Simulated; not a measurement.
# Si2Ho, a composed functional: a self-consistent calculation at fixed positions

Program: an electronic-structure code (development build), plane waves with its own PAW datasets. The cell is a known structure type with other elements put in, at an estimated volume. It was generated, and needn't be a real material.

## Input

Lengths are in Å, energies in eV and positions fractional. Keys for the starting density, mixing and convergence are left out.

```yaml
crystal:
  lattice:
    - [1.461626, 2.531502, 0.0]
    - [1.461626, -2.531502, 0.0]
    - [0.0, 0.0, -6.855606]
  atoms:
    - { symbol: Si, position: [0.5, 0.0, 0.66] }
    - { symbol: Si, position: [0.0, 0.5, 0.34] }
    - { symbol: Ho, position: [0.0, 0.0, 0.0] }
kpoints:
  mp_grid: { grid: [4, 4, 2], shift: [0, 0, 0] }
magnetization:
  spin_polarized: false
scf:
  occupations: { method: fermi_dirac }
hamiltonian:
  pseudopotentials: { kind: paw }
  xc:
    exchange: pbe
    correlation: pbe
    exx: { coeff: 0.102, omega: 0.305 }
basis:
  ecutwfc: 420
```

## Result

The hybrid ran on the mesh above. Its free energy and density were then corrected to a 7×7×3 mesh, by adding the change that a PBE run showed between the two meshes.

- Free energy: -12586.0255 eV per cell, -4195.3418 eV per atom (its zero depends on the PAW datasets)
- Valence electrons: 29
- k-points at the start of the run: 14
- Spin: not polarised

Electrons near each atom are the smooth valence density's integral over a sphere (radii in Å: Si 1.40, Ho 1.40). The spheres may overlap, only waves up to 11 Å⁻¹ are summed, and the values aren't ionic charges.

| Atom | Electrons |
|---|---|
| Si 1 | 3.26 |
| Si 2 | 3.26 |
| Ho 3 | 19.48 |

Long-wave Fourier components of the smooth valence density, as its integral over the cell times exp(-iG·r), in electrons:

| h k l | d, Å | Re | Im |
|---|---|---|---|
| 0 0 1 | 6.856 | 15.7 | 0.00 |
| 0 0 2 | 3.428 | 13.5 | 0.00 |
| 0 1 0 | 2.532 | 11.9 | 0.00 |
| 1 0 0 | 2.532 | 11.9 | 0.00 |
| 1 -1 0 | 2.531 | 10.8 | 0.00 |
| 0 1 1 | 2.375 | 11.2 | 0.68 |
| 0 1 -1 | 2.375 | 11.2 | -0.68 |
| 1 0 1 | 2.375 | 11.2 | -0.68 |
| 1 0 -1 | 2.375 | 11.2 | 0.68 |
| 1 -1 1 | 2.375 | 11.6 | 0.00 |
| 1 -1 -1 | 2.375 | 11.6 | 0.00 |
| 0 0 3 | 2.285 | 11.2 | 0.00 |
| 0 1 2 | 2.036 | 9.55 | 0.00 |
| 0 1 -2 | 2.036 | 9.55 | 0.00 |

A later search on this cell and these settings reached a state 130 meV per atom lower, so the state above isn't the ground state.
